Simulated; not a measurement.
# MgBr2O2H4, r2SCAN: a self-consistent calculation at fixed positions

Program: an electronic-structure code (development build), plane waves with its own PAW datasets. The cell is a known structure type with other elements put in, at an estimated volume. It was generated, and needn't be a real material.

## Input

Lengths are in Å, energies in eV and positions fractional. Keys for the starting density, mixing and convergence are left out.

```yaml
crystal:
  lattice:
    - [3.78444, 4.379072, 0.0]
    - [3.78444, -4.379072, 0.0]
    - [0.582114, 0.0, -3.692013]
  atoms:
    - { symbol: Mg, position: [0.0, 0.0, 0.0] }
    - { symbol: Br, position: [0.2441, 0.2441, 0.4297] }
    - { symbol: Br, position: [0.7559, 0.7559, 0.5703] }
    - { symbol: O, position: [0.2363, 0.7637, 0.0] }
    - { symbol: O, position: [0.7637, 0.2363, 0.0] }
    - { symbol: H, position: [0.390414, 0.770499, 0.852232] }
    - { symbol: H, position: [0.229501, 0.609586, 0.147768] }
    - { symbol: H, position: [0.609586, 0.229501, 0.147768] }
    - { symbol: H, position: [0.770499, 0.390414, 0.852232] }
kpoints:
  mp_grid: { grid: [3, 3, 5], shift: [0.5, 0.5, 0.0] }
magnetization:
  spin_polarized: false
scf:
  occupations: { method: fermi_dirac }
  lower_state_search: "off"
hamiltonian:
  pseudopotentials: { kind: paw }
  xc: r2scan
basis:
  ecutwfc: 500
```

## Result

- Free energy: -8719.6009 eV per cell, -968.8445 eV per atom (its zero depends on the PAW datasets)
- Energy extrapolated to zero smearing: -8719.6009 eV per cell
- Valence electrons: 40
- k-points at the start of the run: 16
- Spin: not polarised

Electrons near each atom are the smooth valence density's integral over a sphere (radii in Å: Mg 1.40, Br 1.40, O 0.95, H 0.66). The spheres may overlap, only waves up to 11 Å⁻¹ are summed, and the values aren't ionic charges.

| Atom | Electrons |
|---|---|
| Mg 1 | 9.17 |
| Br 2 | 6.21 |
| Br 3 | 6.21 |
| O 4 | 6.01 |
| O 5 | 6.01 |
| H 6 | 0.98 |
| H 7 | 0.98 |
| H 8 | 0.98 |
| H 9 | 0.98 |

Long-wave Fourier components of the smooth valence density, as the integral over the cell of the density times exp(-iG·r), in electrons:

| h k l | d, Å | Re | Im |
|---|---|---|---|
| 0 1 0 | 5.686 | 9.07 | 0.00 |
| 1 0 0 | 5.686 | 9.07 | 0.00 |
| 1 -1 0 | 4.379 | 4.94 | 0.00 |
| 1 1 0 | 3.738 | 11.0 | 0.00 |
| 0 0 1 | 3.692 | 11.9 | 0.00 |
| 0 1 1 | 3.279 | 4.28 | 0.00 |
| 1 0 1 | 3.279 | 4.28 | 0.00 |
| 0 1 -1 | 2.942 | 9.88 | 0.00 |
| 1 0 -1 | 2.942 | 9.88 | 0.00 |
| 1 1 1 | 2.859 | 21.9 | 0.00 |
| 0 2 0 | 2.843 | -7.70 | 0.00 |
| 2 0 0 | 2.843 | -7.70 | 0.00 |
| 1 -1 1 | 2.823 | -7.19 | 0.00 |
| 1 -1 -1 | 2.823 | -7.19 | 0.00 |

This state isn't known to be the ground state.
